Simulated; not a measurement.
# TiCs2Br6, r2SCAN with spin-orbit coupling: a self-consistent calculation at fixed positions

Program: an electronic-structure code (development build), plane waves with its own PAW datasets. The cell is a known structure type with other elements put in, at an estimated volume. It was generated, and needn't be a real material.

## Input

Lengths are in Å, energies in eV and positions fractional. Keys for the starting density, mixing and convergence are left out.

```yaml
crystal:
  lattice:
    - [0.0, 5.274237, 5.274237]
    - [5.274237, 0.0, 5.274237]
    - [5.274237, 5.274237, 0.0]
  atoms:
    - { symbol: Ti, position: [0.0, 0.0, 0.0] }
    - { symbol: Cs, position: [0.25, 0.25, 0.25] }
    - { symbol: Cs, position: [0.75, 0.75, 0.75] }
    - { symbol: Br, position: [0.77, 0.23, 0.23] }
    - { symbol: Br, position: [0.23, 0.77, 0.23] }
    - { symbol: Br, position: [0.23, 0.77, 0.77] }
    - { symbol: Br, position: [0.77, 0.23, 0.77] }
    - { symbol: Br, position: [0.23, 0.23, 0.77] }
    - { symbol: Br, position: [0.77, 0.77, 0.23] }
kpoints:
  mp_grid: { grid: [3, 3, 3], shift: [0.0, 0.0, 0.0] }
magnetization:
  noncollinear: true
  spin_orbit: true
scf:
  occupations: { method: gaussian, width: 0.0851 }
hamiltonian:
  pseudopotentials: { kind: paw_fr }
  xc: r2scan
basis:
  ecutwfc: 500
```

## Result

- Free energy: -30601.7997 eV per cell, -3400.2000 eV per atom (its zero depends on the PAW datasets)
- Energy extrapolated to zero smearing: -30601.7997 eV per cell
- Valence electrons: 72
- k-points at the start of the run: 4
- Spin: spinor wavefunctions, with every site's spin moment under 0.01 μB

Electrons near each atom are the smooth valence density's integral over a sphere (radii in Å: Ti 1.40, Cs 1.40, Br 1.40). The spheres may overlap, only waves up to 11 Å⁻¹ are summed, and the values aren't ionic charges.

| Atom | Electrons |
|---|---|
| Ti 1 | 11.12 |
| Cs 2 | 6.69 |
| Cs 3 | 6.69 |
| Br 4 | 6.17 |
| Br 5 | 6.17 |
| Br 6 | 6.17 |
| Br 7 | 6.17 |
| Br 8 | 6.17 |
| Br 9 | 6.17 |

Long-wave Fourier components of the smooth valence density, as its integral over the cell times exp(-iG·r), in electrons:

| h k l | d, Å | Re | Im |
|---|---|---|---|
| 1 1 1 | 6.090 | 14.5 | 0.00 |
| 0 0 1 | 6.090 | 14.5 | 0.00 |
| 0 1 0 | 6.090 | 14.5 | 0.00 |
| 1 0 0 | 6.090 | 14.5 | 0.00 |
| 0 1 1 | 5.274 | 8.66 | 0.00 |
| 1 0 1 | 5.274 | 8.66 | 0.00 |
| 1 1 0 | 5.274 | 8.66 | 0.00 |
| 1 1 2 | 3.729 | 9.28 | 0.00 |
| 1 2 1 | 3.729 | 9.28 | 0.00 |
| 1 -1 0 | 3.729 | 9.28 | 0.00 |
| 2 1 1 | 3.729 | 9.28 | 0.00 |
| 0 1 -1 | 3.729 | 9.28 | 0.00 |
| 1 0 -1 | 3.729 | 9.28 | 0.00 |
| 2 2 1 | 3.180 | 6.68 | 0.00 |

This state isn't known to be the ground state.
